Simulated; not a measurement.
# TiO, r2SCAN: a self-consistent calculation at fixed positions

Program: an electronic-structure code (development build), plane waves with its own PAW datasets. The cell is a known structure type with other elements put in, then strained and with its atoms displaced. It was generated, and needn't be a real material.

## Input

Lengths are in Å, energies in eV and positions fractional. Keys for the starting density, mixing and convergence are left out.

```yaml
crystal:
  lattice:
    - [0.020316, 2.266502, 2.154614]
    - [2.341833, -0.072178, 2.247108]
    - [2.222401, 2.239564, 0.047254]
  atoms:
    - { symbol: Ti, position: [0.008771, 0.045247, 0.928165] }
    - { symbol: O, position: [0.460683, 0.518458, 0.508689] }
kpoints:
  mp_grid: { grid: [7, 7, 7], shift: [0.0, 0.5, 0.0] }
magnetization:
  spin_polarized: false
scf:
  occupations: { method: fermi_dirac, width: 0.0167 }
  lower_state_search: "off"
hamiltonian:
  pseudopotentials: { kind: paw }
  xc: r2scan
basis:
  ecutwfc: 500
```

## Result

- Free energy: -3074.9067 eV per cell, -1537.4534 eV per atom (its zero depends on the PAW datasets)
- Energy extrapolated to zero smearing: -3074.9057 eV per cell
- Valence electrons: 18
- k-points at the start of the run: 172
- Spin: not polarised

Electrons near each atom are the smooth valence density's integral over a sphere (radii in Å: Ti 1.40, O 0.95). The spheres may overlap, only waves up to 11 Å⁻¹ are summed, and the values aren't ionic charges.

| Atom | Electrons |
|---|---|
| Ti 1 | 11.04 |
| O 2 | 5.73 |

Long-wave Fourier components of the smooth valence density, as its integral over the cell times exp(-iG·r), in electrons:

| h k l | d, Å | Re | Im |
|---|---|---|---|
| 0 1 0 | 2.701 | 2.33 | -1.43 |
| 1 1 1 | 2.591 | 2.41 | 0.42 |
| 1 0 0 | 2.553 | 2.50 | -1.35 |
| 0 0 1 | 2.517 | 1.71 | 2.98 |
| 1 0 1 | 2.287 | 8.77 | 2.89 |
| 0 1 1 | 2.267 | 9.02 | 0.34 |
| 1 1 0 | 2.174 | 8.38 | -1.35 |
| 1 -1 0 | 1.645 | 5.60 | 1.61 |
| 1 2 1 | 1.620 | 5.59 | -0.68 |
| 0 1 -1 | 1.590 | 4.55 | -2.38 |
| 1 1 2 | 1.577 | 4.83 | 1.82 |
| 2 1 1 | 1.562 | 5.11 | 0.82 |
| 1 0 -1 | 1.522 | 4.46 | -0.93 |
| 0 2 1 | 1.407 | 1.11 | 0.10 |

This state isn't known to be the ground state.
